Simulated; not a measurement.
# O4K4Au4, a composed functional: a self-consistent calculation at fixed positions

Program: an electronic-structure code (development build), plane waves with its own PAW datasets. The cell is a known structure type with other elements put in, then strained and with its atoms displaced. It was generated, and needn't be a real material.

## Input

Lengths are in Å, energies in eV and positions fractional. Keys for the starting density, mixing and convergence are left out.

```yaml
crystal:
  lattice:
    - [0.002491, -0.002247, 5.366544]
    - [4.877698, -4.871651, 2.68758]
    - [4.87737, 4.873814, -2.683051]
  atoms:
    - { symbol: O, position: [0.012422, 0.305554, 0.298098] }
    - { symbol: O, position: [0.285386, 0.71892, 0.287841] }
    - { symbol: O, position: [0.994155, 0.708206, 0.694607] }
    - { symbol: O, position: [0.709278, 0.300863, 0.706865] }
    - { symbol: K, position: [0.511977, 0.680766, 0.690925] }
    - { symbol: K, position: [0.182647, 0.322758, 0.677686] }
    - { symbol: K, position: [0.498363, 0.320914, 0.320901] }
    - { symbol: K, position: [0.831187, 0.671714, 0.340915] }
    - { symbol: Au, position: [0.140837, 0.998544, 0.285268] }
    - { symbol: Au, position: [0.172436, 0.707085, 0.011466] }
    - { symbol: Au, position: [0.852351, 0.994816, 0.716464] }
    - { symbol: Au, position: [0.857515, 0.300514, 0.010534] }
kpoints:
  mp_grid: { grid: [4, 3, 3], shift: [0.0, 0.0, 0.0] }
magnetization:
  spin_polarized: false
scf:
  occupations: { method: gaussian, width: 0.0943 }
  lower_state_search: "off"
hamiltonian:
  pseudopotentials: { kind: paw }
  xc: { exchange: { rpw86: 0.7, b88: 0.3 }, correlation: pbe }
basis:
  ecutwfc: 420
```

## Result

- Free energy: -61363.4346 eV per cell, -5113.6195 eV per atom (its zero depends on the PAW datasets)
- Energy extrapolated to zero smearing: -61363.4346 eV per cell
- Valence electrons: 136
- k-points at the start of the run: 19
- Spin: not polarised

Electrons near each atom are the smooth valence density's integral over a sphere (radii in Å: O 0.95, K 1.40, Au 1.40). The spheres may overlap, only waves up to 11 Å⁻¹ are summed, and the values aren't ionic charges.

| Atom | Electrons |
|---|---|
| O 1 | 5.66 |
| O 2 | 5.75 |
| O 3 | 5.64 |
| O 4 | 5.60 |
| K 5 | 7.89 |
| K 6 | 7.89 |
| K 7 | 7.89 |
| K 8 | 7.93 |
| Au 9 | 18.06 |
| Au 10 | 18.04 |
| Au 11 | 17.97 |
| Au 12 | 17.99 |

Long-wave Fourier components of the smooth valence density, as the integral over the cell of the density times exp(-iG·r), in electrons:

| h k l | d, Å | Re | Im |
|---|---|---|---|
| 0 0 1 | 6.895 | 6.45 | -1.73 |
| 0 1 0 | 6.892 | 4.18 | 1.15 |
| 0 1 1 | 4.878 | -9.31 | 0.23 |
| 0 1 -1 | 4.872 | -7.90 | -0.67 |
| 1 1 0 | 4.704 | 36.9 | -1.62 |
| 1 1 -1 | 4.702 | 40.6 | -0.60 |
| 1 0 -1 | 4.700 | 36.9 | 0.05 |
| 1 0 0 | 4.699 | 36.6 | -1.21 |
| 0 0 2 | 3.448 | -27.3 | -2.74 |
| 0 2 0 | 3.446 | -25.4 | 3.70 |
| 1 2 0 | 3.386 | -5.40 | 5.00 |
| 1 1 1 | 3.386 | -3.47 | -4.58 |
| 1 2 -1 | 3.385 | -7.41 | 4.63 |
| 1 0 -2 | 3.384 | -5.86 | 1.14 |

This state isn't known to be the ground state.
